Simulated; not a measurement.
# Nd2Ti2S2O5, PBE: a self-consistent calculation at fixed positions

Program: an electronic-structure code (development build), plane waves with its own PAW datasets. The cell is a slab in vacuum. It was generated, and needn't be a real material.

## Input

Lengths are in Å, energies in eV and positions fractional. Keys for the starting density, mixing and convergence are left out.

```yaml
crystal:
  lattice:
    - [12.111298, 0.0, 0.0]
    - [0.43022, 3.81117, 0.0]
    - [0.0, 0.0, 14.268503]
  atoms:
    - { symbol: Nd, position: [0.370225, 0.256386, 0.222299] }
    - { symbol: Nd, position: [0.671207, 0.673839, 0.052931] }
    - { symbol: Ti, position: [0.851133, 0.013981, 0.155358] }
    - { symbol: Ti, position: [0.176185, 0.867112, 0.115855] }
    - { symbol: S, position: [0.618792, 0.110174, 0.18045] }
    - { symbol: S, position: [0.414733, 0.807676, 0.093882] }
    - { symbol: O, position: [0.819348, 0.555247, 0.161717] }
    - { symbol: O, position: [0.802905, 0.070831, 0.02235] }
    - { symbol: O, position: [0.208101, 0.40966, 0.092691] }
    - { symbol: O, position: [0.220883, 0.852929, 0.236116] }
    - { symbol: O, position: [0.02514, 0.958271, 0.133103] }
kpoints:
  mp_grid: { grid: [2, 5, 1], shift: [0.5, 0.5, 0.0] }
magnetization:
  spin_polarized: false
scf:
  occupations: { method: fermi_dirac }
  lower_state_search: "off"
hamiltonian:
  pseudopotentials: { kind: paw }
  xc: pbe
basis:
  ecutwfc: 420
```

## Result

- Free energy: -24311.3086 eV per cell, -2210.1190 eV per atom (its zero depends on the PAW datasets)
- Energy extrapolated to zero smearing: -24310.6632 eV per cell
- Valence electrons: 94
- k-points at the start of the run: 5
- Spin: not polarised

Electrons near each atom are the smooth valence density's integral over a sphere (radii in Å: Nd 1.40, Ti 1.40, S 1.32, O 0.95). The spheres may overlap, only waves up to 11 Å⁻¹ are summed, and the values aren't ionic charges.

| Atom | Electrons |
|---|---|
| Nd 1 | 11.53 |
| Nd 2 | 11.61 |
| Ti 3 | 11.26 |
| Ti 4 | 12.09 |
| S 5 | 5.36 |
| S 6 | 5.34 |
| O 7 | 5.70 |
| O 8 | 5.55 |
| O 9 | 5.67 |
| O 10 | 5.63 |
| O 11 | 5.60 |

Long-wave Fourier components of the smooth valence density, as the integral over the cell of the density times exp(-iG·r), in electrons:

| h k l | d, Å | Re | Im |
|---|---|---|---|
| 0 0 1 | 14.268 | 56.1 | -63.0 |
| 1 0 0 | 12.035 | 0.68 | 0.34 |
| 1 0 1 | 9.200 | -3.98 | 7.50 |
| 1 0 -1 | 9.200 | 10.0 | 8.57 |
| 0 0 2 | 7.134 | -6.95 | -59.9 |
| 1 0 2 | 6.137 | 3.12 | 7.56 |
| 1 0 -2 | 6.137 | 0.52 | 21.4 |
| 2 0 0 | 6.017 | -26.0 | 3.84 |
| 2 0 1 | 5.545 | -9.80 | 11.6 |
| 2 0 -1 | 5.545 | -23.7 | -18.3 |
| 0 0 3 | 4.756 | -26.7 | -18.8 |
| 2 0 2 | 4.600 | -3.05 | 1.08 |
| 2 0 -2 | 4.600 | -2.01 | -26.0 |
| 1 0 3 | 4.423 | -1.03 | -1.99 |

This state isn't known to be the ground state. Spin polarisation was switched off, and a magnetic state may lie much lower.
